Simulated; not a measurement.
# Sn4Sr, a composed functional: a self-consistent calculation at fixed positions

Program: an electronic-structure code (development build), plane waves with its own PAW datasets. The cell is a known structure type with other elements put in, at an estimated volume. It was generated, and needn't be a real material.

## Input

Lengths are in Å, energies in eV and positions fractional. Keys for the starting density, mixing and convergence are left out.

```yaml
crystal:
  lattice:
    - [0.0, 4.926434, 0.0]
    - [4.926434, 0.0, 0.0]
    - [2.463217, 2.463217, -5.839337]
  atoms:
    - { symbol: Sn, position: [0.75, 0.25, 0.5] }
    - { symbol: Sn, position: [0.25, 0.75, 0.5] }
    - { symbol: Sn, position: [0.377, 0.377, 0.246] }
    - { symbol: Sn, position: [0.623, 0.623, 0.754] }
    - { symbol: Sr, position: [0.0, 0.0, 0.0] }
kpoints:
  mp_grid: { grid: [2, 2, 2], shift: [0, 0, 0] }
magnetization:
  spin_polarized: false
scf:
  occupations: { method: fermi_dirac, width: 0.03 }
hamiltonian:
  pseudopotentials: { kind: paw }
  xc: { preset: r2scan0, exx: 0.112 }
basis:
  ecutwfc: 500
```

## Result

The hybrid ran on the mesh above. Its free energy and density were then corrected to a 4×4×3 mesh, by adding the change that an r2SCAN run showed between the two meshes.

- Free energy: -27709.6576 eV per cell, -5541.9315 eV per atom (its zero depends on the PAW datasets)
- Valence electrons: 66
- k-points at the start of the run: 4
- Spin: not polarised

Electrons near each atom are the smooth valence density's integral over a sphere (radii in Å: Sn 1.40, Sr 1.40). The spheres may overlap, only waves up to 11 Å⁻¹ are summed, and the values aren't ionic charges.

| Atom | Electrons |
|---|---|
| Sn 1 | 12.33 |
| Sn 2 | 12.33 |
| Sn 3 | 12.38 |
| Sn 4 | 12.38 |
| Sr 5 | 7.95 |

Long-wave Fourier components of the smooth valence density, as the integral over the cell of the density times exp(-iG·r), in electrons:

| h k l | d, Å | Re | Im |
|---|---|---|---|
| 0 0 1 | 5.839 | -15.4 | 0.00 |
| 0 1 0 | 4.539 | -8.82 | 0.00 |
| 0 1 1 | 4.539 | -8.80 | 0.00 |
| 1 0 0 | 4.539 | -8.82 | 0.00 |
| 1 0 1 | 4.539 | -8.80 | 0.00 |
| 1 1 1 | 3.483 | 5.30 | 0.00 |
| 1 -1 0 | 3.483 | 5.27 | 0.00 |
| 0 1 2 | 3.054 | 15.9 | 0.00 |
| 0 1 -1 | 3.054 | 15.9 | 0.00 |
| 1 0 2 | 3.054 | 15.9 | 0.00 |
| 1 0 -1 | 3.054 | 15.9 | 0.00 |
| 1 1 0 | 2.992 | 21.2 | 0.00 |
| 1 1 2 | 2.992 | 21.2 | 0.00 |
| 1 -1 1 | 2.992 | 21.2 | 0.00 |

This state isn't known to be the ground state.
